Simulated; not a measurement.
# SnCa2, r2SCAN: a self-consistent calculation at fixed positions

Program: an electronic-structure code (development build), plane waves with its own PAW datasets. The cell is a known structure type with other elements put in, then strained and with its atoms displaced. It was generated, and needn't be a real material.

## Input

Lengths are in Å, energies in eV and positions fractional. Keys for the starting density, mixing and convergence are left out.

```yaml
crystal:
  lattice:
    - [0.081076, 3.748687, 3.798161]
    - [3.81378, 0.068053, 3.811184]
    - [3.80381, 3.751741, 0.078022]
  atoms:
    - { symbol: Sn, position: [0.070389, 0.01265, 0.950427] }
    - { symbol: Ca, position: [0.265019, 0.258494, 0.186307] }
    - { symbol: Ca, position: [0.828742, 0.697942, 0.764871] }
kpoints:
  mp_grid: { grid: [4, 4, 4], shift: [0.5, 0.5, 0.0] }
magnetization:
  spin_polarized: false
scf:
  occupations: { method: fermi_dirac }
  lower_state_search: "off"
hamiltonian:
  pseudopotentials: { kind: paw }
  xc: r2scan
basis:
  ecutwfc: 500
```

## Result

- Free energy: -9683.7691 eV per cell, -3227.9230 eV per atom (its zero depends on the PAW datasets)
- Energy extrapolated to zero smearing: -9683.7677 eV per cell
- Valence electrons: 34
- k-points at the start of the run: 32
- Spin: not polarised

Electrons near each atom are the smooth valence density's integral over a sphere (radii in Å: Sn 1.40, Ca 1.40). The spheres may overlap, only waves up to 11 Å⁻¹ are summed, and the values aren't ionic charges.

| Atom | Electrons |
|---|---|
| Sn 1 | 12.42 |
| Ca 2 | 8.39 |
| Ca 3 | 8.40 |

Long-wave Fourier components of the smooth valence density, as the integral over the cell of the density times exp(-iG·r), in electrons:

| h k l | d, Å | Re | Im |
|---|---|---|---|
| 1 1 1 | 4.417 | 6.97 | -2.28 |
| 0 1 0 | 4.311 | 8.01 | -1.24 |
| 0 0 1 | 4.297 | 13.6 | 3.81 |
| 1 0 0 | 4.292 | 12.3 | -5.40 |
| 0 1 1 | 3.767 | -2.97 | -1.49 |
| 1 1 0 | 3.764 | -4.41 | -2.83 |
| 1 0 1 | 3.715 | -1.95 | 0.38 |
| 1 2 1 | 2.695 | 16.9 | -0.76 |
| 1 1 2 | 2.670 | 15.9 | 2.01 |
| 2 1 1 | 2.667 | 14.4 | -7.05 |
| 1 0 -1 | 2.631 | 14.3 | -9.24 |
| 0 1 -1 | 2.622 | 15.6 | -2.86 |
| 1 -1 0 | 2.621 | 15.0 | -6.32 |
| 1 2 2 | 2.299 | 8.57 | 0.87 |

This state isn't known to be the ground state.
